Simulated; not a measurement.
# CsF3Cr, a composed functional: a self-consistent calculation at fixed positions

Program: an electronic-structure code (development build), plane waves with its own PAW datasets. The cell is a known structure type with other elements put in, at an estimated volume. It was generated, and needn't be a real material.

## Input

Lengths are in Å, energies in eV and positions fractional. Keys for the starting density, mixing and convergence are left out.

```yaml
crystal:
  lattice:
    - [4.23296927, 0.0, 0.0]
    - [0.0, 4.23296927, 0.0]
    - [0.0, 0.0, 4.23296927]
  atoms:
    - { symbol: Cs, position: [0.0, 0.0, 0.0] }
    - { symbol: F, position: [0.5, 0.5, 0.0] }
    - { symbol: F, position: [0.0, 0.5, 0.5] }
    - { symbol: F, position: [0.5, 0.0, 0.5] }
    - { symbol: Cr, position: [0.5, 0.5, 0.5] }
kpoints:
  mp_grid: { grid: [3, 3, 3], shift: [0, 0, 0] }
magnetization:
  spin_polarized: false
scf:
  occupations: { method: gaussian, width: 0.2481 }
hamiltonian:
  pseudopotentials: { kind: paw }
  xc: { preset: r2scan0, exx: 0.35 }
basis:
  ecutwfc: 500
```

## Result

The hybrid ran on the mesh above. Its free energy and density were then corrected to a 4×4×4 mesh, by adding the change that an r2SCAN run showed between the two meshes.

- Free energy: -11494.5538 eV per cell, -2298.9108 eV per atom (its zero depends on the PAW datasets)
- Valence electrons: 44
- k-points at the start of the run: 4
- Spin: not polarised

Electrons near each atom are the smooth valence density's integral over a sphere (radii in Å: Cs 1.40, F 0.96, Cr 1.40). The spheres may overlap, only waves up to 11 Å⁻¹ are summed, and the values aren't ionic charges.

| Atom | Electrons |
|---|---|
| Cs 1 | 6.73 |
| F 2 | 6.77 |
| F 3 | 6.77 |
| F 4 | 6.77 |
| Cr 5 | 13.09 |

Long-wave Fourier components of the smooth valence density, as the integral over the cell of the density times exp(-iG·r), in electrons:

| h k l | d, Å | Re | Im |
|---|---|---|---|
| 0 0 1 | 4.233 | -12.3 | 0.00 |
| 0 1 0 | 4.233 | -12.3 | 0.00 |
| 1 0 0 | 4.233 | -12.3 | 0.00 |
| 0 1 1 | 2.993 | 6.72 | 0.00 |
| 0 1 -1 | 2.993 | 6.72 | 0.00 |
| 1 0 1 | 2.993 | 6.72 | 0.00 |
| 1 0 -1 | 2.993 | 6.72 | 0.00 |
| 1 1 0 | 2.993 | 6.72 | 0.00 |
| 1 -1 0 | 2.993 | 6.72 | 0.00 |
| 1 1 1 | 2.444 | 8.20 | 0.00 |
| 1 1 -1 | 2.444 | 8.20 | 0.00 |
| 1 -1 1 | 2.444 | 8.20 | 0.00 |
| 1 -1 -1 | 2.444 | 8.20 | 0.00 |
| 0 0 2 | 2.116 | 20.7 | 0.00 |

This state isn't known to be the ground state. Spin polarisation was switched off, and a magnetic state may lie much lower.
